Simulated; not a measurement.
# BaRuHAg, PBE: a self-consistent calculation at fixed positions

Program: an electronic-structure code (development build), plane waves with its own PAW datasets. The cell is a known structure type with other elements put in, at an estimated volume. It was generated, and needn't be a real material.

## Input

Lengths are in Å, energies in eV and positions fractional. Keys for the starting density, mixing and convergence are left out.

```yaml
crystal:
  lattice:
    - [4.396101, 0.0, 0.0]
    - [-2.198051, 3.807136, 0.0]
    - [0.0, 0.0, 5.108696]
  atoms:
    - { symbol: Ba, position: [0.0, 0.0, 0.0] }
    - { symbol: Ru, position: [0.6667, 0.3333, 0.5509] }
    - { symbol: H, position: [0.6667, 0.3333, 0.8737] }
    - { symbol: Ag, position: [0.3333, 0.6667, 0.4424] }
kpoints:
  mp_grid: { grid: [5, 5, 4], shift: [0.0, 0.0, 0.0] }
magnetization:
  spin_polarized: false
scf:
  occupations: { method: fermi_dirac }
  lower_state_search: "off"
hamiltonian:
  pseudopotentials: { kind: paw }
  xc: pbe
basis:
  ecutwfc: 420
```

## Result

- Free energy: -19433.5402 eV per cell, -4858.3851 eV per atom (its zero depends on the PAW datasets)
- Energy extrapolated to zero smearing: -19433.4866 eV per cell
- Valence electrons: 46
- k-points at the start of the run: 33
- Spin: not polarised

Electrons near each atom are the smooth valence density's integral over a sphere (radii in Å: Ba 1.40, Ru 1.40, H 0.66, Ag 1.40). The spheres may overlap, only waves up to 11 Å⁻¹ are summed, and the values aren't ionic charges.

| Atom | Electrons |
|---|---|
| Ba 1 | 7.38 |
| Ru 2 | 15.10 |
| H 3 | 0.71 |
| Ag 4 | 18.21 |

Long-wave Fourier components of the smooth valence density, as its integral over the cell times exp(-iG·r), in electrons:

| h k l | d, Å | Re | Im |
|---|---|---|---|
| 0 0 1 | 5.109 | -20.8 | -0.89 |
| 1 -1 0 | 3.807 | -8.53 | 1.90 |
| 0 1 0 | 3.807 | -8.52 | 1.90 |
| 1 0 0 | 3.807 | -8.52 | -1.90 |
| 1 -1 1 | 3.053 | 21.0 | -2.32 |
| 1 -1 -1 | 3.053 | 6.80 | -3.15 |
| 0 1 1 | 3.053 | 21.0 | -2.32 |
| 0 1 -1 | 3.053 | 6.78 | -3.15 |
| 1 0 1 | 3.053 | 6.78 | 3.15 |
| 1 0 -1 | 3.053 | 21.0 | 2.32 |
| 0 0 2 | 2.554 | 17.1 | 3.08 |
| 1 -2 0 | 2.198 | 18.1 | 0.00 |
| 2 -1 0 | 2.198 | 18.1 | 0.00 |
| 1 1 0 | 2.198 | 18.1 | 0.00 |

This state isn't known to be the ground state.
